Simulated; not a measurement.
# Ni2Cs2, PBE: a self-consistent calculation at fixed positions

Program: an electronic-structure code (development build), plane waves with its own PAW datasets. The cell is a known structure type with other elements put in, at an estimated volume. It was generated, and needn't be a real material.

## Input

Lengths are in Å, energies in eV and positions fractional. Keys for the starting density, mixing and convergence are left out.

```yaml
crystal:
  lattice:
    - [2.209635, 3.827196, 0.0]
    - [-2.209635, 3.827196, 0.0]
    - [0.0, 0.0, 6.036863]
  atoms:
    - { symbol: Ni, position: [0.0, 0.0, 0.0] }
    - { symbol: Ni, position: [0.0, 0.0, 0.5] }
    - { symbol: Cs, position: [0.33333, 0.33334, 0.25] }
    - { symbol: Cs, position: [0.66666, 0.66667, 0.75] }
kpoints:
  mp_grid: { grid: [5, 5, 3], shift: [0.0, 0.0, 0.5] }
magnetization:
  spin_polarized: false
scf:
  occupations: { method: cold, width: 0.2736 }
  lower_state_search: "off"
hamiltonian:
  pseudopotentials: { kind: paw }
  xc: pbe
basis:
  ecutwfc: 420
```

## Result

- Free energy: -23015.4844 eV per cell, -5753.8711 eV per atom (its zero depends on the PAW datasets)
- Energy extrapolated to zero smearing: -23015.5748 eV per cell
- Valence electrons: 54
- k-points at the start of the run: 10
- Spin: not polarised

Electrons near each atom are the smooth valence density's integral over a sphere (radii in Å: Ni 1.38, Cs 1.40). The spheres may overlap, only waves up to 11 Å⁻¹ are summed, and the values aren't ionic charges.

| Atom | Electrons |
|---|---|
| Ni 1 | 17.40 |
| Ni 2 | 17.40 |
| Cs 3 | 6.71 |
| Cs 4 | 6.71 |

Long-wave Fourier components of the smooth valence density, as its integral over the cell times exp(-iG·r), in electrons:

| h k l | d, Å | Re | Im |
|---|---|---|---|
| 1 1 0 | 3.827 | 25.8 | 0.00 |
| 0 1 0 | 3.827 | 25.8 | 0.00 |
| 1 0 0 | 3.827 | 25.8 | 0.00 |
| 1 1 1 | 3.232 | 5.90 | 0.00 |
| 1 1 -1 | 3.232 | -5.90 | 0.00 |
| 0 1 1 | 3.232 | -5.90 | 0.00 |
| 0 1 -1 | 3.232 | 5.90 | 0.00 |
| 1 0 1 | 3.232 | -5.90 | 0.00 |
| 1 0 -1 | 3.232 | 5.90 | 0.00 |
| 0 0 2 | 3.018 | 21.5 | 0.00 |
| 1 1 2 | 2.370 | 25.4 | 0.00 |
| 1 1 -2 | 2.370 | 25.4 | 0.00 |
| 0 1 2 | 2.370 | 25.4 | 0.00 |
| 0 1 -2 | 2.370 | 25.4 | 0.00 |

This state isn't known to be the ground state.
